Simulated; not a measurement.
# Ag2Te4Ga2, a composed functional: a self-consistent calculation at fixed positions

Program: an electronic-structure code (development build), plane waves with its own PAW datasets. The cell is a known structure type with other elements put in, at an estimated volume, with no exact symmetry. It was generated, and needn't be a real material.

## Input

Lengths are in Å, energies in eV and positions fractional. Keys for the starting density, mixing and convergence are left out.

```yaml
crystal:
  lattice:
    - [-0.01680702, 6.0267271, -0.00564394]
    - [6.05349656, -0.01680702, -0.01554297]
    - [3.0337866, 3.01056775, -5.9920996]
  atoms:
    - { symbol: Ag, position: [0.999045, 0.969708, 0.997929] }
    - { symbol: Ag, position: [0.739787, 0.239121, 0.497424] }
    - { symbol: Te, position: [0.435407, 0.439702, 0.70253] }
    - { symbol: Te, position: [0.637448, 0.154775, 0.221799] }
    - { symbol: Te, position: [0.886186, 0.922392, 0.718026] }
    - { symbol: Te, position: [0.138564, 0.662579, 0.232374] }
    - { symbol: Ga, position: [0.45426, 0.461266, 0.036229] }
    - { symbol: Ga, position: [0.274694, 0.804861, 0.479629] }
kpoints:
  mp_grid: { grid: [4, 4, 3], shift: [0.0, 0.0, 0.0] }
magnetization:
  spin_polarized: false
scf:
  occupations: { method: fermi_dirac }
  lower_state_search: "off"
hamiltonian:
  pseudopotentials: { kind: paw }
  xc: { exchange: rpw86, correlation: none }
basis:
  ecutwfc: 420
```

## Result

- Free energy: -50499.2367 eV per cell, -6312.4046 eV per atom (its zero depends on the PAW datasets)
- Energy extrapolated to zero smearing: -50499.2325 eV per cell
- Valence electrons: 128
- k-points at the start of the run: 26
- Spin: not polarised

Electrons near each atom are the smooth valence density's integral over a sphere (radii in Å: Ag 1.40, Te 1.40, Ga 1.40). The spheres may overlap, only waves up to 11 Å⁻¹ are summed, and the values aren't ionic charges.

| Atom | Electrons |
|---|---|
| Ag 1 | 18.34 |
| Ag 2 | 18.42 |
| Te 3 | 14.30 |
| Te 4 | 14.39 |
| Te 5 | 14.37 |
| Te 6 | 14.35 |
| Ga 7 | 12.22 |
| Ga 8 | 12.18 |

Long-wave Fourier components of the smooth valence density, as the integral over the cell of the density times exp(-iG·r), in electrons:

| h k l | d, Å | Re | Im |
|---|---|---|---|
| 0 0 1 | 5.981 | -3.04 | -4.59 |
| 0 1 1 | 5.412 | 1.98 | 7.38 |
| 0 1 0 | 5.390 | 10.1 | -3.73 |
| 1 0 1 | 5.386 | 4.20 | -6.90 |
| 1 0 0 | 5.378 | 0.69 | 5.59 |
| 1 -1 0 | 4.283 | -0.14 | -4.35 |
| 1 1 1 | 4.259 | 1.34 | 11.9 |
| 1 -1 -1 | 3.486 | 43.8 | -41.8 |
| 1 -1 1 | 3.478 | 32.9 | 39.1 |
| 1 1 2 | 3.478 | 44.7 | -38.3 |
| 1 1 0 | 3.461 | 61.4 | 42.1 |
| 0 1 2 | 3.338 | 4.27 | 0.04 |
| 1 0 2 | 3.329 | 5.64 | 6.64 |
| 1 0 -1 | 3.323 | 12.1 | -7.42 |

This state isn't known to be the ground state.
